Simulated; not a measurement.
# Li3Hg, r2SCAN: a self-consistent calculation at fixed positions

Program: an electronic-structure code (development build), plane waves with its own PAW datasets. The cell is strained, with displaced atoms. It was generated, and needn't be a real material.

## Input

Lengths are in Å, energies in eV and positions fractional. Keys for the starting density, mixing and convergence are left out.

```yaml
crystal:
  lattice:
    - [-0.019678, 3.37838, 3.391555]
    - [3.341646, -0.012108, 3.383984]
    - [3.332121, 3.361285, -0.002583]
  atoms:
    - { symbol: Li, position: [0.249839, 0.239898, 0.23801] }
    - { symbol: Li, position: [0.727399, 0.774907, 0.742738] }
    - { symbol: Hg, position: [0.058928, 0.980033, 0.003748] }
    - { symbol: Li, position: [0.46345, 0.537033, 0.454511] }
kpoints:
  mp_grid: { grid: [5, 5, 5], shift: [0.0, 0.5, 0.5] }
magnetization:
  spin_polarized: false
scf:
  occupations: { method: fermi_dirac, width: 0.1019 }
  lower_state_search: "off"
hamiltonian:
  pseudopotentials: { kind: paw }
  xc: r2scan
basis:
  ecutwfc: 500
```

## Result

- Free energy: -14444.2045 eV per cell, -3611.0511 eV per atom (its zero depends on the PAW datasets)
- Energy extrapolated to zero smearing: -14444.1826 eV per cell
- Valence electrons: 29
- k-points at the start of the run: 63
- Spin: not polarised

Electrons near each atom are the smooth valence density's integral over a sphere (radii in Å: Li 1.40, Hg 1.40). The spheres may overlap, only waves up to 11 Å⁻¹ are summed, and the values aren't ionic charges.

| Atom | Electrons |
|---|---|
| Li 1 | 2.62 |
| Li 2 | 2.63 |
| Hg 3 | 18.61 |
| Li 4 | 2.52 |

Long-wave Fourier components of the smooth valence density, as the integral over the cell of the density times exp(-iG·r), in electrons:

| h k l | d, Å | Re | Im |
|---|---|---|---|
| 1 0 0 | 3.909 | 11.6 | -5.96 |
| 0 1 0 | 3.897 | 13.3 | 2.35 |
| 0 0 1 | 3.882 | 13.0 | -0.95 |
| 1 1 1 | 3.878 | 12.2 | -4.59 |
| 1 1 0 | 3.389 | 11.3 | -3.44 |
| 1 0 1 | 3.376 | 10.4 | -4.83 |
| 0 1 1 | 3.347 | 11.6 | 1.43 |
| 2 1 1 | 2.393 | 12.5 | -4.61 |
| 0 1 -1 | 2.390 | 14.4 | 0.34 |
| 1 -1 0 | 2.387 | 13.2 | -3.61 |
| 1 0 -1 | 2.385 | 14.1 | -3.41 |
| 1 2 1 | 2.378 | 14.5 | -1.20 |
| 1 1 2 | 2.366 | 13.9 | -1.49 |
| 2 1 0 | 2.045 | 5.13 | -4.95 |

This state isn't known to be the ground state.
